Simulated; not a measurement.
# HfMg2, r2SCAN: a self-consistent calculation at fixed positions

Program: an electronic-structure code (development build), plane waves with its own PAW datasets. The cell is a known structure type with other elements put in, at an estimated volume. It was generated, and needn't be a real material.

## Input

Lengths are in Å, energies in eV and positions fractional. Keys for the starting density, mixing and convergence are left out.

```yaml
crystal:
  lattice:
    - [0.0, 3.196475, 3.196475]
    - [3.196475, 0.0, 3.196475]
    - [3.196475, 3.196475, 0.0]
  atoms:
    - { symbol: Hf, position: [0.0, 0.0, 0.0] }
    - { symbol: Mg, position: [0.25, 0.25, 0.25] }
    - { symbol: Mg, position: [0.75, 0.75, 0.75] }
kpoints:
  mp_grid: { grid: [5, 5, 5], shift: [0.0, 0.0, 0.0] }
magnetization:
  spin_polarized: false
scf:
  occupations: { method: fermi_dirac, width: 0.0125 }
  lower_state_search: "off"
hamiltonian:
  pseudopotentials: { kind: paw }
  xc: r2scan
basis:
  ecutwfc: 500
```

## Result

- Free energy: -19582.1645 eV per cell, -6527.3882 eV per atom (its zero depends on the PAW datasets)
- Energy extrapolated to zero smearing: -19582.1630 eV per cell
- Valence electrons: 46
- k-points at the start of the run: 10
- Spin: not polarised

Electrons near each atom are the smooth valence density's integral over a sphere (radii in Å: Hf 1.40, Mg 1.40). The spheres may overlap, only waves up to 11 Å⁻¹ are summed, and the values aren't ionic charges.

| Atom | Electrons |
|---|---|
| Hf 1 | 24.10 |
| Mg 2 | 9.25 |
| Mg 3 | 9.25 |

Long-wave Fourier components of the smooth valence density, as its integral over the cell times exp(-iG·r), in electrons:

| h k l | d, Å | Re | Im |
|---|---|---|---|
| 0 0 1 | 3.691 | 19.5 | 0.00 |
| 0 1 0 | 3.691 | 19.5 | 0.00 |
| 1 0 0 | 3.691 | 19.5 | 0.00 |
| 1 1 1 | 3.691 | 19.5 | 0.00 |
| 0 1 1 | 3.196 | 3.48 | 0.00 |
| 1 0 1 | 3.196 | 3.48 | 0.00 |
| 1 1 0 | 3.196 | 3.48 | 0.00 |
| 0 1 -1 | 2.260 | 26.2 | 0.00 |
| 1 0 -1 | 2.260 | 26.2 | 0.00 |
| 1 1 2 | 2.260 | 26.2 | 0.00 |
| 1 2 1 | 2.260 | 26.2 | 0.00 |
| 1 -1 0 | 2.260 | 26.2 | 0.00 |
| 2 1 1 | 2.260 | 26.2 | 0.00 |
| 0 1 2 | 1.927 | 11.6 | 0.00 |

This state isn't known to be the ground state.
